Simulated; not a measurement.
# Au2SnU, r2SCAN: a self-consistent calculation at fixed positions

Program: an electronic-structure code (development build), plane waves with its own PAW datasets. The cell matches entry 1510466 of the Crystallography Open Database, at 1.026 times its volume per atom.

## Input

Lengths are in Å, energies in eV and positions fractional. Keys for the starting density, mixing and convergence are left out.

```yaml
crystal:
  lattice:
    - [0.0, 3.511763, 3.511763]
    - [3.511763, 0.0, 3.511763]
    - [3.511763, 3.511763, 0.0]
  atoms:
    - { symbol: Au, position: [0.25, 0.25, 0.25] }
    - { symbol: Au, position: [0.75, 0.75, 0.75] }
    - { symbol: Sn, position: [0.0, 0.0, 0.0] }
    - { symbol: U, position: [0.5, 0.5, 0.5] }
kpoints:
  mp_grid: { grid: [5, 5, 5], shift: [0.0, 0.0, 0.0] }
magnetization:
  spin_polarized: false
scf:
  occupations: { method: fermi_dirac }
  lower_state_search: "off"
hamiltonian:
  pseudopotentials: { kind: paw }
  xc: r2scan
basis:
  ecutwfc: 500
```

## Result

- Free energy: -46465.4711 eV per cell, -11616.3678 eV per atom (its zero depends on the PAW datasets)
- Energy extrapolated to zero smearing: -46465.3342 eV per cell
- Valence electrons: 66
- k-points at the start of the run: 10
- Spin: not polarised

Electrons near each atom are the smooth valence density's integral over a sphere (radii in Å: Au 1.40, Sn 1.40, U 1.40). The spheres may overlap, only waves up to 11 Å⁻¹ are summed, and the values aren't ionic charges.

| Atom | Electrons |
|---|---|
| Au 1 | 17.97 |
| Au 2 | 17.97 |
| Sn 3 | 12.24 |
| U 4 | 10.83 |

Long-wave Fourier components of the smooth valence density, as the integral over the cell of the density times exp(-iG·r), in electrons:

| h k l | d, Å | Re | Im |
|---|---|---|---|
| 0 0 1 | 4.055 | 2.06 | 0.00 |
| 0 1 0 | 4.055 | 2.06 | 0.00 |
| 1 0 0 | 4.055 | 2.06 | 0.00 |
| 1 1 1 | 4.055 | 2.06 | 0.00 |
| 0 1 1 | 3.512 | -10.5 | 0.00 |
| 1 0 1 | 3.512 | -10.5 | 0.00 |
| 1 1 0 | 3.512 | -10.5 | 0.00 |
| 0 1 -1 | 2.483 | 29.8 | 0.00 |
| 1 0 -1 | 2.483 | 29.8 | 0.00 |
| 1 1 2 | 2.483 | 29.8 | 0.00 |
| 1 2 1 | 2.483 | 29.8 | 0.00 |
| 1 -1 0 | 2.483 | 29.8 | 0.00 |
| 2 1 1 | 2.483 | 29.8 | 0.00 |
| 0 1 2 | 2.118 | 3.14 | 0.00 |

This state isn't known to be the ground state.
